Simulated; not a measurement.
# VP, PBE: a self-consistent calculation at fixed positions

Program: an electronic-structure code (development build), plane waves with its own PAW datasets. The cell is a known structure type with other elements put in, then strained and with its atoms displaced. It was generated, and needn't be a real material.

## Input

Lengths are in Å, energies in eV and positions fractional. Keys for the starting density, mixing and convergence are left out.

```yaml
crystal:
  lattice:
    - [-0.022979, 2.430443, 2.579393]
    - [2.433891, -0.019018, 2.575431]
    - [2.394278, 2.386868, 0.020596]
  atoms:
    - { symbol: V, position: [0.015928, 0.003342, 0.917125] }
    - { symbol: P, position: [0.54851, 0.339512, 0.479342] }
kpoints:
  mp_grid: { grid: [6, 6, 6], shift: [0.5, 0.5, 0.0] }
magnetization:
  spin_polarized: false
scf:
  occupations: { method: gaussian, width: 0.1145 }
  lower_state_search: "off"
hamiltonian:
  pseudopotentials: { kind: paw }
  xc: pbe
basis:
  ecutwfc: 420
```

## Result

- Free energy: -3668.4113 eV per cell, -1834.2056 eV per atom (its zero depends on the PAW datasets)
- Energy extrapolated to zero smearing: -3668.4018 eV per cell
- Valence electrons: 18
- k-points at the start of the run: 108
- Spin: not polarised

Electrons near each atom are the smooth valence density's integral over a sphere (radii in Å: V 1.40, P 1.39). The spheres may overlap, only waves up to 11 Å⁻¹ are summed, and the values aren't ionic charges.

| Atom | Electrons |
|---|---|
| V 1 | 12.51 |
| P 2 | 5.04 |

Long-wave Fourier components of the smooth valence density, as the integral over the cell of the density times exp(-iG·r), in electrons:

| h k l | d, Å | Re | Im |
|---|---|---|---|
| 1 0 0 | 2.877 | 6.47 | -0.27 |
| 0 1 0 | 2.872 | 7.26 | -1.69 |
| 1 1 1 | 2.839 | 6.32 | 1.88 |
| 0 0 1 | 2.808 | 5.32 | 3.78 |
| 1 1 0 | 2.567 | 8.20 | -0.14 |
| 0 1 1 | 2.425 | 6.50 | 4.18 |
| 1 0 1 | 2.417 | 7.24 | 2.67 |
| 1 2 1 | 1.769 | 4.50 | 1.86 |
| 2 1 1 | 1.769 | 4.64 | 1.43 |
| 1 0 -1 | 1.757 | 3.90 | -2.80 |
| 0 1 -1 | 1.751 | 4.14 | -2.44 |
| 1 -1 0 | 1.735 | 4.70 | -0.40 |
| 1 1 2 | 1.690 | 2.71 | 3.56 |
| 2 1 0 | 1.536 | 4.01 | -0.67 |

This state isn't known to be the ground state.
